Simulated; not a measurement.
# V4O10, r2SCAN +U: a self-consistent calculation at fixed positions

Program: an electronic-structure code (development build), plane waves with its own PAW datasets. The cell is strained, with displaced atoms. It was generated, and needn't be a real material.

## Input

Lengths are in Å, energies in eV and positions fractional. Keys for the starting density, mixing and convergence are left out.

```yaml
crystal:
  lattice:
    - [11.61138478, -0.03183613, -0.0723904]
    - [-0.01209181, 4.43063058, -0.01426079]
    - [-0.02238483, -0.01161035, 3.58185259]
  atoms:
    - { symbol: V, position: [0.14299147, 0.08230281, 0.00865639] }
    - { symbol: V, position: [0.34792544, 0.90283867, 0.52372376] }
    - { symbol: V, position: [0.85871104, 0.10035115, 0.0150132] }
    - { symbol: V, position: [0.645732, 0.90829239, 0.49821079] }
    - { symbol: O, position: [0.00442996, 0.07381851, 0.89986943] }
    - { symbol: O, position: [0.49730592, 0.92416093, 0.40119726] }
    - { symbol: O, position: [0.14520173, 0.43365784, 0.93428011] }
    - { symbol: O, position: [0.35501307, 0.55154649, 0.42252506] }
    - { symbol: O, position: [0.84837378, 0.45218752, 0.92018087] }
    - { symbol: O, position: [0.6428953, 0.56305043, 0.41235216] }
    - { symbol: O, position: [0.19729069, 0.02531408, 0.44391282] }
    - { symbol: O, position: [0.30008703, 0.96232473, 0.96626612] }
    - { symbol: O, position: [0.80701121, 0.03302142, 0.44217962] }
    - { symbol: O, position: [0.6974765, 0.96877694, 0.96475051] }
kpoints:
  mp_grid: { grid: [2, 4, 5], shift: [0.0, 0.5, 0.0] }
magnetization:
  spin_polarized: false
scf:
  occupations: { method: cold, width: 0.0321 }
  lower_state_search: "off"
hamiltonian:
  pseudopotentials: { kind: paw }
  xc: r2scan
  hubbard:
    projectors: all-electron-ortho-atomic
    sites: [{ species: V, l: d, u_eff: 2.87 }]
basis:
  ecutwfc: 500
```

## Result

- Free energy: -17345.8313 eV per cell, -1238.9880 eV per atom (its zero depends on the PAW datasets)
- Energy extrapolated to zero smearing: -17345.8313 eV per cell
- Valence electrons: 112
- k-points at the start of the run: 20
- Spin: not polarised

Electrons near each atom are the smooth valence density's integral over a sphere (radii in Å: V 1.40, O 0.95). The spheres may overlap, only waves up to 11 Å⁻¹ are summed, and the values aren't ionic charges.

| Atom | Electrons |
|---|---|
| V 1 | 15.10 |
| V 2 | 14.61 |
| V 3 | 14.60 |
| V 4 | 14.52 |
| O 5 | 5.93 |
| O 6 | 5.81 |
| O 7 | 5.74 |
| O 8 | 5.71 |
| O 9 | 5.70 |
| O 10 | 5.76 |
| O 11 | 5.91 |
| O 12 | 5.89 |
| O 13 | 5.88 |
| O 14 | 5.83 |

Eigenvalues of the Hubbard occupation matrices (for one spin):

- V 1 3d: 0.23 0.30 0.31 0.35 0.40
- V 2 3d: 0.21 0.29 0.32 0.35 0.40
- V 3 3d: 0.23 0.29 0.32 0.36 0.39
- V 4 3d: 0.22 0.30 0.32 0.34 0.40

Long-wave Fourier components of the smooth valence density, as its integral over the cell times exp(-iG·r), in electrons:

| h k l | d, Å | Re | Im |
|---|---|---|---|
| 1 0 0 | 11.611 | 0.79 | -0.63 |
| 2 0 0 | 5.805 | -23.6 | -0.40 |
| 0 1 0 | 4.431 | 43.5 | 0.74 |
| 1 -1 0 | 4.147 | 0.37 | 22.7 |
| 1 1 0 | 4.132 | 1.87 | -24.6 |
| 3 0 0 | 3.870 | 0.16 | 0.80 |
| 0 0 1 | 3.582 | 0.76 | -1.93 |
| 2 -1 0 | 3.531 | -9.51 | -0.12 |
| 2 1 0 | 3.513 | -8.70 | -2.11 |
| 1 0 -1 | 3.435 | 32.2 | -7.76 |
| 1 0 1 | 3.410 | 34.6 | 8.02 |
| 2 0 -1 | 3.065 | 1.34 | -1.42 |
| 2 0 1 | 3.031 | -0.80 | 0.00 |
| 3 -1 0 | 2.923 | 1.13 | -20.0 |

This state isn't known to be the ground state.
